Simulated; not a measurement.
# Bi4Zn4, r2SCAN: a self-consistent calculation at fixed positions

Program: an electronic-structure code (development build), plane waves with its own PAW datasets. The cell is a crystal's, with a point defect. It was generated, and needn't be a real material.

## Input

Lengths are in Å, energies in eV and positions fractional. Keys for the starting density, mixing and convergence are left out.

```yaml
crystal:
  lattice:
    - [6.8585, 3.954094, -0.003593]
    - [-2.284229, 3.950739, 0.007993]
    - [-0.009339, 0.009487, 7.370187]
  atoms:
    - { symbol: Bi, position: [0.110767, 0.513109, 0.413369] }
    - { symbol: Zn, position: [0.696995, 0.957508, 0.403457] }
    - { symbol: Bi, position: [0.318819, 0.026437, 0.911191] }
    - { symbol: Bi, position: [0.861341, 0.460138, 0.856433] }
    - { symbol: Zn, position: [0.137851, 0.493197, 0.025356] }
    - { symbol: Zn, position: [0.63439, 0.990776, 0.005498] }
    - { symbol: Bi, position: [0.356211, 0.946803, 0.505539] }
    - { symbol: Zn, position: [0.79892, 0.533323, 0.498845] }
kpoints:
  mp_grid: { grid: [3, 4, 3], shift: [0.5, 0.0, 0.0] }
magnetization:
  spin_polarized: false
scf:
  occupations: { method: fermi_dirac }
  lower_state_search: "off"
hamiltonian:
  pseudopotentials: { kind: paw }
  xc: r2scan
basis:
  ecutwfc: 500
```

## Result

- Free energy: -62943.4276 eV per cell, -7867.9285 eV per atom (its zero depends on the PAW datasets)
- Energy extrapolated to zero smearing: -62943.3588 eV per cell
- Valence electrons: 108
- k-points at the start of the run: 19
- Spin: not polarised

Electrons near each atom are the smooth valence density's integral over a sphere (radii in Å: Bi 1.40, Zn 1.40). The spheres may overlap, only waves up to 11 Å⁻¹ are summed, and the values aren't ionic charges.

| Atom | Electrons |
|---|---|
| Bi 1 | 12.88 |
| Zn 2 | 11.14 |
| Bi 3 | 12.89 |
| Bi 4 | 12.88 |
| Zn 5 | 11.20 |
| Zn 6 | 10.97 |
| Bi 7 | 12.83 |
| Zn 8 | 11.36 |

Long-wave Fourier components of the smooth valence density, as its integral over the cell times exp(-iG·r), in electrons:

| h k l | d, Å | Re | Im |
|---|---|---|---|
| 1 0 0 | 7.917 | 4.62 | 0.12 |
| 0 0 1 | 7.370 | -3.18 | 2.45 |
| 1 0 -1 | 5.397 | -0.22 | -5.38 |
| 1 0 1 | 5.392 | -0.88 | -6.42 |
| 0 1 0 | 4.564 | -0.71 | 4.85 |
| 2 0 0 | 3.958 | -26.9 | -1.84 |
| 1 -1 0 | 3.956 | -40.9 | -0.20 |
| 1 1 0 | 3.952 | -43.9 | -6.49 |
| 0 1 1 | 3.886 | 7.81 | -11.6 |
| 0 1 -1 | 3.874 | -1.21 | -9.94 |
| 0 0 2 | 3.685 | 46.6 | 31.0 |
| 1 -1 -1 | 3.491 | -20.6 | 7.55 |
| 2 0 -1 | 3.489 | 26.2 | -7.28 |
| 1 1 1 | 3.486 | 17.5 | 7.95 |

This state isn't known to be the ground state.
